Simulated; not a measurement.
# Sc, a composed functional: a self-consistent calculation at fixed positions

Program: an electronic-structure code (development build), plane waves with its own PAW datasets. The cell matches entry 1534875 of the Crystallography Open Database, at 1.014 times its volume per atom.

## Input

Lengths are in Å, energies in eV and positions fractional. Keys for the starting density, mixing and convergence are left out.

```yaml
crystal:
  lattice:
    - [0.0, 2.270489, 2.270489]
    - [2.270489, 0.0, 2.270489]
    - [2.270489, 2.270489, 0.0]
  atoms:
    - { symbol: Sc, position: [0.0, 0.0, 0.0] }
kpoints:
  mp_grid: { grid: [7, 7, 7], shift: [0.0, 0.0, 0.0] }
magnetization:
  spin_polarized: false
scf:
  occupations: { method: fermi_dirac }
  lower_state_search: "off"
hamiltonian:
  pseudopotentials: { kind: paw }
  xc: { exchange: r2scan, correlation: pbesol }
basis:
  ecutwfc: 500
```

## Result

- Free energy: -2143.8828 eV per cell, -2143.8828 eV per atom (its zero depends on the PAW datasets)
- Energy extrapolated to zero smearing: -2143.8550 eV per cell
- Valence electrons: 11
- k-points at the start of the run: 20
- Spin: not polarised

Electrons near each atom are the smooth valence density's integral over a sphere (radii in Å: Sc 1.40). The spheres may overlap, only waves up to 11 Å⁻¹ are summed, and the values aren't ionic charges.

| Atom | Electrons |
|---|---|
| Sc 1 | 9.49 |

Long-wave Fourier components of the smooth valence density, as its integral over the cell times exp(-iG·r), in electrons:

| h k l | d, Å | Re | Im |
|---|---|---|---|
| 0 0 1 | 2.622 | 5.49 | 0.00 |
| 0 1 0 | 2.622 | 5.49 | 0.00 |
| 1 0 0 | 2.622 | 5.49 | 0.00 |
| 1 1 1 | 2.622 | 5.49 | 0.00 |
| 0 1 1 | 2.271 | 4.82 | 0.00 |
| 1 0 1 | 2.271 | 4.82 | 0.00 |
| 1 1 0 | 2.271 | 4.82 | 0.00 |
| 0 1 -1 | 1.605 | 2.85 | 0.00 |
| 1 0 -1 | 1.605 | 2.85 | 0.00 |
| 1 1 2 | 1.605 | 2.85 | 0.00 |
| 1 2 1 | 1.605 | 2.85 | 0.00 |
| 1 -1 0 | 1.605 | 2.85 | 0.00 |
| 2 1 1 | 1.605 | 2.85 | 0.00 |
| 0 1 2 | 1.369 | 1.86 | 0.00 |

This state isn't known to be the ground state.
